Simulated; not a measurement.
# F6KSiNb2, PBEsol: a self-consistent calculation at fixed positions

Program: an electronic-structure code (development build), plane waves with its own PAW datasets. The cell is a known structure type with other elements put in, at an estimated volume. It was generated, and needn't be a real material.

## Input

Lengths are in Å, energies in eV and positions fractional. Keys for the starting density, mixing and convergence are left out.

```yaml
crystal:
  lattice:
    - [0.0, 4.03003561, 4.03003561]
    - [4.03003561, 0.0, 4.03003561]
    - [4.03003561, 4.03003561, 0.0]
  atoms:
    - { symbol: F, position: [0.77, 0.23, 0.23] }
    - { symbol: F, position: [0.23, 0.77, 0.23] }
    - { symbol: F, position: [0.23, 0.77, 0.77] }
    - { symbol: F, position: [0.77, 0.23, 0.77] }
    - { symbol: F, position: [0.23, 0.23, 0.77] }
    - { symbol: F, position: [0.77, 0.77, 0.23] }
    - { symbol: K, position: [0.5, 0.5, 0.5] }
    - { symbol: Si, position: [0.0, 0.0, 0.0] }
    - { symbol: Nb, position: [0.25, 0.25, 0.25] }
    - { symbol: Nb, position: [0.75, 0.75, 0.75] }
kpoints:
  mp_grid: { grid: [4, 4, 4], shift: [0.0, 0.0, 0.0] }
magnetization:
  spin_polarized: false
scf:
  occupations: { method: gaussian, width: 0.0779 }
  lower_state_search: "off"
hamiltonian:
  pseudopotentials: { kind: paw }
  xc: pbesol
basis:
  ecutwfc: 420
```

## Result

- Free energy: -15921.6753 eV per cell, -1592.1675 eV per atom (its zero depends on the PAW datasets)
- Energy extrapolated to zero smearing: -15921.6556 eV per cell
- Valence electrons: 81
- k-points at the start of the run: 8
- Spin: not polarised

Electrons near each atom are the smooth valence density's integral over a sphere (radii in Å: F 0.96, K 1.40, Si 1.40, Nb 1.40). The spheres may overlap, only waves up to 11 Å⁻¹ are summed, and the values aren't ionic charges.

| Atom | Electrons |
|---|---|
| F 1 | 6.71 |
| F 2 | 6.71 |
| F 3 | 6.71 |
| F 4 | 6.71 |
| F 5 | 6.71 |
| F 6 | 6.71 |
| K 7 | 8.45 |
| Si 8 | 4.97 |
| Nb 9 | 11.00 |
| Nb 10 | 11.00 |

Long-wave Fourier components of the smooth valence density, as its integral over the cell times exp(-iG·r), in electrons:

| h k l | d, Å | Re | Im |
|---|---|---|---|
| 0 0 1 | 4.654 | -0.06 | 0.00 |
| 0 1 0 | 4.654 | -0.06 | 0.00 |
| 1 0 0 | 4.654 | -0.06 | 0.00 |
| 1 1 1 | 4.654 | -0.06 | 0.00 |
| 0 1 1 | 4.030 | 2.92 | 0.00 |
| 1 0 1 | 4.030 | 2.92 | 0.00 |
| 1 1 0 | 4.030 | 2.92 | 0.00 |
| 0 1 -1 | 2.850 | 8.50 | 0.00 |
| 1 0 -1 | 2.850 | 8.50 | 0.00 |
| 1 1 2 | 2.850 | 8.50 | 0.00 |
| 1 2 1 | 2.850 | 8.50 | 0.00 |
| 1 -1 0 | 2.850 | 8.50 | 0.00 |
| 2 1 1 | 2.850 | 8.50 | 0.00 |
| 0 1 2 | 2.430 | -4.83 | 0.00 |

This state isn't known to be the ground state.
